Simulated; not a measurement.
# Ge2Zr2S2, r2SCAN: a self-consistent calculation at fixed positions

Program: an electronic-structure code (development build), plane waves with its own PAW datasets. The cell is strained, with displaced atoms. It was generated, and needn't be a real material.

## Input

Lengths are in Å, energies in eV and positions fractional. Keys for the starting density, mixing and convergence are left out.

```yaml
crystal:
  lattice:
    - [3.60022, -0.028088, 0.000892]
    - [-0.028088, 3.557824, 0.045097]
    - [0.001977, 0.099939, 8.079794]
  atoms:
    - { symbol: Ge, position: [0.001948, 0.00632, 0.015423] }
    - { symbol: Ge, position: [0.431577, 0.434252, 0.995298] }
    - { symbol: Zr, position: [0.042269, 0.430995, 0.297039] }
    - { symbol: Zr, position: [0.468849, 0.968105, 0.727611] }
    - { symbol: S, position: [0.011758, 0.522846, 0.630687] }
    - { symbol: S, position: [0.574261, 0.009543, 0.349015] }
kpoints:
  mp_grid: { grid: [5, 5, 3], shift: [0.5, 0.5, 0.5] }
magnetization:
  spin_polarized: false
scf:
  occupations: { method: fermi_dirac }
  lower_state_search: "off"
hamiltonian:
  pseudopotentials: { kind: paw }
  xc: r2scan
basis:
  ecutwfc: 500
```

## Result

- Free energy: -18813.1111 eV per cell, -3135.5185 eV per atom (its zero depends on the PAW datasets)
- Energy extrapolated to zero smearing: -18813.0848 eV per cell
- Valence electrons: 64
- k-points at the start of the run: 38
- Spin: not polarised

Electrons near each atom are the smooth valence density's integral over a sphere (radii in Å: Ge 1.40, Zr 1.40, S 1.32). The spheres may overlap, only waves up to 11 Å⁻¹ are summed, and the values aren't ionic charges.

| Atom | Electrons |
|---|---|
| Ge 1 | 13.45 |
| Ge 2 | 13.47 |
| Zr 3 | 10.23 |
| Zr 4 | 10.06 |
| S 5 | 5.59 |
| S 6 | 5.70 |

Long-wave Fourier components of the smooth valence density, as its integral over the cell times exp(-iG·r), in electrons:

| h k l | d, Å | Re | Im |
|---|---|---|---|
| 0 0 1 | 8.078 | 14.9 | -0.97 |
| 0 0 2 | 4.039 | 6.60 | 0.54 |
| 1 0 0 | 3.600 | 1.22 | -6.56 |
| 0 1 0 | 3.557 | 1.40 | -5.98 |
| 1 0 1 | 3.289 | 0.51 | -13.5 |
| 1 0 -1 | 3.287 | -1.61 | 4.75 |
| 0 1 1 | 3.286 | -2.46 | 1.91 |
| 0 1 -1 | 3.225 | 6.18 | -9.91 |
| 0 1 2 | 2.703 | 1.26 | -5.09 |
| 0 0 3 | 2.693 | 27.4 | -2.48 |
| 1 0 2 | 2.688 | 1.37 | -4.22 |
| 1 0 -2 | 2.686 | 2.34 | 0.08 |
| 0 1 -2 | 2.637 | -2.94 | -1.11 |
| 1 -1 0 | 2.550 | 5.52 | 4.10 |

This state isn't known to be the ground state.
